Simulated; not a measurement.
# SiP, PBE: a self-consistent calculation at fixed positions

Program: an electronic-structure code (development build), plane waves with its own PAW datasets. The system is an isolated atom, molecule or cluster in a periodic box.

## Input

Lengths are in Å, energies in eV and positions fractional. Keys for the starting density, mixing and convergence are left out.

```yaml
crystal:
  lattice:
    - [12.874585, 0.0, 0.0]
    - [0.0, 12.874585, 0.0]
    - [0.0, 0.0, 12.874585]
  atoms:
    - { symbol: Si, position: [0.5, 0.5, 0.424521811], spin: 0.5 }
    - { symbol: P, position: [0.5, 0.5, 0.575478189], spin: 0.5 }
kpoints:
  mp_grid: { grid: [1, 1, 1], shift: [0.0, 0.0, 0.0] }
magnetization:
  spin_polarized: true
scf:
  occupations: { method: fermi_dirac, width: 0.0142 }
hamiltonian:
  pseudopotentials: { kind: paw }
  xc: pbe
basis:
  ecutwfc: 420
```

## Result

- Free energy: -1387.3593 eV per cell, -693.6796 eV per atom (its zero depends on the PAW datasets)
- Energy extrapolated to zero smearing: -1387.3593 eV per cell
- Valence electrons: 9
- k-points at the start of the run: 1
- Spin: collinear
- Total spin moment of the cell: about 1.0 μB

Electrons near each atom are the smooth valence density's integral over a sphere (radii in Å: Si 1.40, P 1.39). The spheres may overlap, only waves up to 11 Å⁻¹ are summed, and the values aren't ionic charges. The spin moments are the program's own, from other spheres that don't overlap.

| Atom | Electrons | Spin moment, μB |
|---|---|---|
| Si 1 | 3.20 | 0.13 |
| P 2 | 4.36 | 0.16 |

Long-wave Fourier components of the smooth valence density, as its integral over the cell times exp(-iG·r), in electrons:

| h k l | d, Å | Re | Im |
|---|---|---|---|
| 0 0 1 | 12.875 | -7.59 | 0.58 |
| 0 1 0 | 12.875 | -8.41 | 0.00 |
| 1 0 0 | 12.875 | -8.41 | 0.00 |
| 0 1 1 | 9.104 | 7.09 | -0.56 |
| 0 1 -1 | 9.104 | 7.09 | 0.56 |
| 1 0 1 | 9.104 | 7.09 | -0.56 |
| 1 0 -1 | 9.104 | 7.09 | 0.56 |
| 1 1 0 | 9.104 | 7.86 | 0.00 |
| 1 -1 0 | 9.104 | 7.86 | 0.00 |
| 1 1 1 | 7.433 | -6.63 | 0.54 |
| 1 1 -1 | 7.433 | -6.63 | -0.54 |
| 1 -1 1 | 7.433 | -6.63 | 0.54 |
| 1 -1 -1 | 7.433 | -6.63 | -0.54 |
| 0 0 2 | 6.437 | 4.34 | -0.98 |

This state isn't known to be the ground state.
